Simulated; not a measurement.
# S4As3Ta, PBE: a self-consistent calculation at fixed positions

Program: an electronic-structure code (development build), plane waves with its own PAW datasets. The cell is a known structure type with other elements put in, then strained and with its atoms displaced. It was generated, and needn't be a real material.

## Input

Lengths are in Å, energies in eV and positions fractional. Keys for the starting density, mixing and convergence are left out.

```yaml
crystal:
  lattice:
    - [-3.73728, 3.643365, 3.717282]
    - [3.679505, -3.678259, 3.694399]
    - [3.751538, 3.692517, -3.752175]
  atoms:
    - { symbol: S, position: [0.405582, 0.411235, 0.421875] }
    - { symbol: S, position: [0.626478, 0.008064, 0.017163] }
    - { symbol: S, position: [0.981735, 0.981093, 0.632465] }
    - { symbol: S, position: [0.995749, 0.61714, 0.003101] }
    - { symbol: As, position: [0.999688, 0.481565, 0.496906] }
    - { symbol: As, position: [0.473592, 0.947326, 0.477252] }
    - { symbol: As, position: [0.491804, 0.475783, 0.985522] }
    - { symbol: Ta, position: [0.011212, 0.021963, 0.012386] }
kpoints:
  mp_grid: { grid: [4, 4, 4], shift: [0.0, 0.0, 0.0] }
magnetization:
  spin_polarized: false
scf:
  occupations: { method: fermi_dirac, width: 0.057 }
  lower_state_search: "off"
hamiltonian:
  pseudopotentials: { kind: paw }
  xc: pbe
basis:
  ecutwfc: 420
```

## Result

- Free energy: -28105.7459 eV per cell, -3513.2182 eV per atom (its zero depends on the PAW datasets)
- Energy extrapolated to zero smearing: -28105.7187 eV per cell
- Valence electrons: 82
- k-points at the start of the run: 36
- Spin: not polarised

Electrons near each atom are the smooth valence density's integral over a sphere (radii in Å: S 1.32, As 1.40, Ta 1.40). The spheres may overlap, only waves up to 11 Å⁻¹ are summed, and the values aren't ionic charges.

| Atom | Electrons |
|---|---|
| S 1 | 5.07 |
| S 2 | 5.12 |
| S 3 | 5.22 |
| S 4 | 5.09 |
| As 5 | 13.42 |
| As 6 | 13.42 |
| As 7 | 13.41 |
| Ta 8 | 11.01 |

Long-wave Fourier components of the smooth valence density, as its integral over the cell times exp(-iG·r), in electrons:

| h k l | d, Å | Re | Im |
|---|---|---|---|
| 1 0 -1 | 5.288 | 0.06 | 0.96 |
| 0 1 -1 | 5.238 | 0.30 | -2.70 |
| 0 0 1 | 5.230 | -0.82 | -1.02 |
| 1 -1 0 | 5.210 | -0.23 | 3.02 |
| 0 1 0 | 5.207 | -1.60 | 0.34 |
| 1 0 0 | 5.189 | -0.62 | -2.09 |
| 1 -1 -1 | 3.715 | 29.9 | -7.29 |
| 1 1 -1 | 3.705 | 31.0 | 4.59 |
| 1 -1 1 | 3.668 | 31.2 | -0.36 |
| 1 0 -2 | 3.050 | -5.90 | 7.93 |
| 1 1 -2 | 3.049 | -5.60 | 3.18 |
| 2 -1 -1 | 3.033 | -3.66 | -4.39 |
| 0 1 -2 | 3.027 | -5.77 | 5.87 |
| 2 0 -1 | 3.026 | -3.68 | -8.44 |

This state isn't known to be the ground state.
